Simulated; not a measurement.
# H2K2F8, r2SCAN: a self-consistent calculation at fixed positions

Program: an electronic-structure code (development build), plane waves with its own PAW datasets. The cell is a known structure type with other elements put in, at an estimated volume, with no exact symmetry. It was generated, and needn't be a real material.

## Input

Lengths are in Å, energies in eV and positions fractional. Keys for the starting density, mixing and convergence are left out.

```yaml
crystal:
  lattice:
    - [-0.14569719, 5.60560583, -0.07172882]
    - [5.68785403, -0.14569719, 0.0217933]
    - [2.75133629, 2.79492891, -5.17160052]
  atoms:
    - { symbol: H, position: [0.51547, 0.045998, 0.952443] }
    - { symbol: H, position: [0.993505, 0.546385, 0.004897] }
    - { symbol: K, position: [0.694079, 0.707245, 0.516196] }
    - { symbol: K, position: [0.244747, 0.249653, 0.491104] }
    - { symbol: F, position: [0.51319, 0.015565, 0.251021] }
    - { symbol: F, position: [0.052309, 0.209919, 0.242115] }
    - { symbol: F, position: [0.218232, 0.731257, 0.252979] }
    - { symbol: F, position: [0.705353, 0.539276, 0.291229] }
    - { symbol: F, position: [0.965106, 0.746559, 0.753854] }
    - { symbol: F, position: [0.447904, 0.95063, 0.799491] }
    - { symbol: F, position: [0.233108, 0.405293, 0.823507] }
    - { symbol: F, position: [0.805659, 0.269597, 0.771146] }
kpoints:
  mp_grid: { grid: [4, 4, 4], shift: [0.5, 0.5, 0.5] }
magnetization:
  spin_polarized: false
scf:
  occupations: { method: fermi_dirac }
  lower_state_search: "off"
hamiltonian:
  pseudopotentials: { kind: paw }
  xc: r2scan
basis:
  ecutwfc: 500
```

## Result

- Free energy: -9580.7849 eV per cell, -798.3987 eV per atom (its zero depends on the PAW datasets)
- Energy extrapolated to zero smearing: -9580.4650 eV per cell
- Valence electrons: 76
- k-points at the start of the run: 32
- Spin: not polarised

Electrons near each atom are the smooth valence density's integral over a sphere (radii in Å: H 0.66, K 1.40, F 0.96). The spheres may overlap, only waves up to 11 Å⁻¹ are summed, and the values aren't ionic charges.

| Atom | Electrons |
|---|---|
| H 1 | 0.34 |
| H 2 | 0.27 |
| K 3 | 8.07 |
| K 4 | 7.94 |
| F 5 | 6.46 |
| F 6 | 6.45 |
| F 7 | 6.43 |
| F 8 | 6.58 |
| F 9 | 6.50 |
| F 10 | 6.52 |
| F 11 | 6.47 |
| F 12 | 6.52 |

Long-wave Fourier components of the smooth valence density, as its integral over the cell times exp(-iG·r), in electrons:

| h k l | d, Å | Re | Im |
|---|---|---|---|
| 0 0 1 | 5.145 | -8.49 | -0.27 |
| 0 1 0 | 4.988 | -0.95 | -0.72 |
| 1 0 1 | 4.971 | -0.78 | -0.05 |
| 0 1 1 | 4.960 | 4.16 | -3.23 |
| 1 0 0 | 4.867 | 0.06 | -2.86 |
| 1 -1 0 | 4.095 | -2.06 | 0.26 |
| 1 1 1 | 3.889 | -4.84 | 1.99 |
| 1 -1 1 | 3.241 | -13.9 | 1.02 |
| 1 -1 -1 | 3.168 | -12.3 | 4.76 |
| 1 1 2 | 3.122 | -6.91 | -2.00 |
| 1 1 0 | 3.084 | -15.0 | -7.53 |
| 1 0 2 | 2.958 | -1.38 | -2.62 |
| 0 1 -1 | 2.945 | 1.05 | -1.02 |
| 0 1 2 | 2.928 | -0.66 | -3.62 |

This state isn't known to be the ground state.
